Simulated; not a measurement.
# LiCs2F6Ga, PBE: a self-consistent calculation at fixed positions

Program: an electronic-structure code (development build), plane waves with its own PAW datasets. The cell is strained, with displaced atoms. It was generated, and needn't be a real material.

## Input

Lengths are in Å, energies in eV and positions fractional. Keys for the starting density, mixing and convergence are left out.

```yaml
crystal:
  lattice:
    - [3.1246, 5.352001, 0.080625]
    - [-3.299693, 5.453091, 0.236953]
    - [-0.127234, 0.14923, 5.35345]
  atoms:
    - { symbol: Li, position: [0.995564, 0.006722, 0.506824] }
    - { symbol: Cs, position: [0.333741, 0.32844, 0.268441] }
    - { symbol: Cs, position: [0.668504, 0.667863, 0.72275] }
    - { symbol: F, position: [0.140585, 0.134332, 0.760177] }
    - { symbol: F, position: [0.720861, 0.130305, 0.76671] }
    - { symbol: F, position: [0.1381, 0.715965, 0.766639] }
    - { symbol: F, position: [0.280004, 0.85884, 0.239097] }
    - { symbol: F, position: [0.863633, 0.860989, 0.242325] }
    - { symbol: F, position: [0.866116, 0.277622, 0.233541] }
    - { symbol: Ga, position: [0.996114, 0.002216, 0.995214] }
kpoints:
  mp_grid: { grid: [4, 3, 4], shift: [0.5, 0.5, 0.0] }
magnetization:
  spin_polarized: false
scf:
  occupations: { method: fermi_dirac }
  lower_state_search: "off"
hamiltonian:
  pseudopotentials: { kind: paw }
  xc: pbe
basis:
  ecutwfc: 420
```

## Result

- Free energy: -20190.7013 eV per cell, -2019.0701 eV per atom (its zero depends on the PAW datasets)
- Energy extrapolated to zero smearing: -20190.7013 eV per cell
- Valence electrons: 76
- k-points at the start of the run: 24
- Spin: not polarised

Electrons near each atom are the smooth valence density's integral over a sphere (radii in Å: Li 1.40, Cs 1.40, F 0.96, Ga 1.40). The spheres may overlap, only waves up to 11 Å⁻¹ are summed, and the values aren't ionic charges.

| Atom | Electrons |
|---|---|
| Li 1 | 3.30 |
| Cs 2 | 6.68 |
| Cs 3 | 6.68 |
| F 4 | 6.71 |
| F 5 | 6.71 |
| F 6 | 6.68 |
| F 7 | 6.69 |
| F 8 | 6.70 |
| F 9 | 6.69 |
| Ga 10 | 12.64 |

Long-wave Fourier components of the smooth valence density, as its integral over the cell times exp(-iG·r), in electrons:

| h k l | d, Å | Re | Im |
|---|---|---|---|
| 0 1 0 | 5.589 | 22.3 | 0.09 |
| 1 0 0 | 5.444 | 22.1 | 0.14 |
| 1 1 0 | 5.394 | 21.3 | 0.36 |
| 0 0 1 | 5.342 | 10.2 | 0.32 |
| 0 1 1 | 4.004 | 7.96 | 0.01 |
| 1 1 1 | 3.907 | 10.4 | 0.54 |
| 1 0 -1 | 3.835 | 10.6 | -0.16 |
| 1 0 1 | 3.792 | 8.46 | 0.35 |
| 0 1 -1 | 3.734 | 10.3 | -0.94 |
| 1 1 -1 | 3.694 | 9.54 | 0.37 |
| 1 -1 0 | 3.208 | 9.57 | 0.73 |
| 1 2 0 | 3.178 | 9.26 | 0.28 |
| 2 1 0 | 3.098 | 9.00 | 0.08 |
| 1 2 1 | 2.823 | 6.03 | 0.30 |

This state isn't known to be the ground state.
